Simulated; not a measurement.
# N8, r2SCAN: a self-consistent calculation at fixed positions

Program: an electronic-structure code (development build), plane waves with its own PAW datasets. The cell is strained, with displaced atoms. It was generated, and needn't be a real material.

## Input

Lengths are in Å, energies in eV and positions fractional. Keys for the starting density, mixing and convergence are left out.

```yaml
crystal:
  lattice:
    - [5.52465043, 0.03212542, 0.01831308]
    - [0.03212542, 5.65934291, 0.00163003]
    - [0.01831308, 0.00163003, 5.63056316]
  atoms:
    - { symbol: "N", position: [0.04819163, 0.05186156, 0.05255073] }
    - { symbol: "N", position: [0.45203891, 0.9415496, 0.5484698] }
    - { symbol: "N", position: [0.56134846, 0.44206533, 0.95241663] }
    - { symbol: "N", position: [0.95348449, 0.55343427, 0.44049281] }
    - { symbol: "N", position: [0.94341033, 0.94937969, 0.9462769] }
    - { symbol: "N", position: [0.55225923, 0.05081154, 0.44530656] }
    - { symbol: "N", position: [0.44883321, 0.56135554, 0.05868089] }
    - { symbol: "N", position: [0.04426123, 0.45224584, 0.55666847] }
kpoints:
  mp_grid: { grid: [3, 3, 3], shift: [0.5, 0.5, 0.5] }
magnetization:
  spin_polarized: false
scf:
  occupations: { method: fermi_dirac }
  lower_state_search: "off"
hamiltonian:
  pseudopotentials: { kind: paw }
  xc: r2scan
basis:
  ecutwfc: 500
```

## Result

- Free energy: -3076.8219 eV per cell, -384.6027 eV per atom (its zero depends on the PAW datasets)
- Energy extrapolated to zero smearing: -3076.8219 eV per cell
- Valence electrons: 40
- k-points at the start of the run: 14
- Spin: not polarised

Electrons near each atom are the smooth valence density's integral over a sphere (radii in Å: N 1.02). The spheres may overlap, only waves up to 11 Å⁻¹ are summed, and the values aren't ionic charges.

| Atom | Electrons |
|---|---|
| N 1 | 5.85 |
| N 2 | 5.88 |
| N 3 | 5.57 |
| N 4 | 5.93 |
| N 5 | 5.85 |
| N 6 | 5.88 |
| N 7 | 5.57 |
| N 8 | 5.93 |

Long-wave Fourier components of the smooth valence density, as its integral over the cell times exp(-iG·r), in electrons:

| h k l | d, Å | Re | Im |
|---|---|---|---|
| 0 1 0 | 5.659 | 0.10 | 0.40 |
| 0 0 1 | 5.630 | 0.06 | -0.49 |
| 1 0 0 | 5.524 | 0.18 | 0.65 |
| 0 1 1 | 3.993 | 0.29 | -0.15 |
| 0 1 -1 | 3.990 | -0.04 | -0.43 |
| 1 1 0 | 3.976 | -0.02 | -0.17 |
| 1 0 1 | 3.956 | -0.01 | 0.65 |
| 1 -1 0 | 3.930 | -0.64 | 0.25 |
| 1 0 -1 | 3.930 | 0.26 | -0.03 |
| 1 1 1 | 3.256 | 23.2 | -0.22 |
| 1 1 -1 | 3.240 | 23.1 | -0.09 |
| 1 -1 1 | 3.229 | 23.0 | -0.12 |
| 1 -1 -1 | 3.216 | 23.0 | -0.05 |
| 0 2 0 | 2.829 | 19.0 | -0.08 |

This state isn't known to be the ground state.
